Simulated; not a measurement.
# Sr2InTaO6, PBE: a self-consistent calculation at fixed positions

Program: an electronic-structure code (development build), plane waves with its own PAW datasets. The cell is strained, with displaced atoms. It was generated, and needn't be a real material.

## Input

Lengths are in Å, energies in eV and positions fractional. Keys for the starting density, mixing and convergence are left out.

```yaml
crystal:
  lattice:
    - [-2.82158, 2.85903, 4.041405]
    - [2.891797, -2.917862, 4.141773]
    - [2.901048, 2.997335, -4.082941]
  atoms:
    - { symbol: Sr, position: [0.242951, 0.735025, 0.519317] }
    - { symbol: Sr, position: [0.735629, 0.244368, 0.495338] }
    - { symbol: In, position: [0.997673, 0.998764, 0.994774] }
    - { symbol: Ta, position: [0.508548, 0.511625, 0.997764] }
    - { symbol: O, position: [0.210228, 0.245279, 0.996229] }
    - { symbol: O, position: [0.743389, 0.716011, 0.946175] }
    - { symbol: O, position: [0.213701, 0.248593, 0.518603] }
    - { symbol: O, position: [0.268636, 0.797476, 0.995047] }
    - { symbol: O, position: [0.839263, 0.805762, 0.543909] }
    - { symbol: O, position: [0.752448, 0.271016, 0.028925] }
kpoints:
  mp_grid: { grid: [4, 4, 4], shift: [0.5, 0.5, 0.5] }
magnetization:
  spin_polarized: false
scf:
  occupations: { method: fermi_dirac }
  lower_state_search: "off"
hamiltonian:
  pseudopotentials: { kind: paw }
  xc: pbe
basis:
  ecutwfc: 420
```

## Result

- Free energy: -26031.1760 eV per cell, -2603.1176 eV per atom (its zero depends on the PAW datasets)
- Energy extrapolated to zero smearing: -26031.1760 eV per cell
- Valence electrons: 82
- k-points at the start of the run: 32
- Spin: not polarised

Electrons near each atom are the smooth valence density's integral over a sphere (radii in Å: Sr 1.40, In 1.40, Ta 1.40, O 0.95). The spheres may overlap, only waves up to 11 Å⁻¹ are summed, and the values aren't ionic charges.

| Atom | Electrons |
|---|---|
| Sr 1 | 8.06 |
| Sr 2 | 8.00 |
| In 3 | 12.59 |
| Ta 4 | 11.28 |
| O 5 | 5.72 |
| O 6 | 5.74 |
| O 7 | 5.68 |
| O 8 | 5.75 |
| O 9 | 5.73 |
| O 10 | 5.72 |

Long-wave Fourier components of the smooth valence density, as the integral over the cell of the density times exp(-iG·r), in electrons:

| h k l | d, Å | Re | Im |
|---|---|---|---|
| 0 1 -1 | 4.794 | 3.83 | 0.29 |
| 0 1 0 | 4.769 | 2.12 | 0.08 |
| 1 0 0 | 4.728 | 5.15 | 0.05 |
| 1 0 -1 | 4.685 | -2.30 | 0.04 |
| 0 0 1 | 4.175 | 15.8 | 4.17 |
| 1 1 -1 | 4.091 | 14.2 | -7.85 |
| 1 -1 0 | 4.061 | 15.5 | -1.07 |
| 1 -1 1 | 2.927 | 13.9 | 2.92 |
| 1 1 0 | 2.926 | 15.2 | -1.75 |
| 1 1 -2 | 2.917 | 13.9 | -0.04 |
| 0 2 -1 | 2.917 | 13.7 | 1.68 |
| 1 -1 -1 | 2.895 | 13.3 | -4.76 |
| 2 0 -1 | 2.849 | 11.6 | -0.53 |
| 0 1 -2 | 2.517 | 4.22 | -0.48 |

This state isn't known to be the ground state.
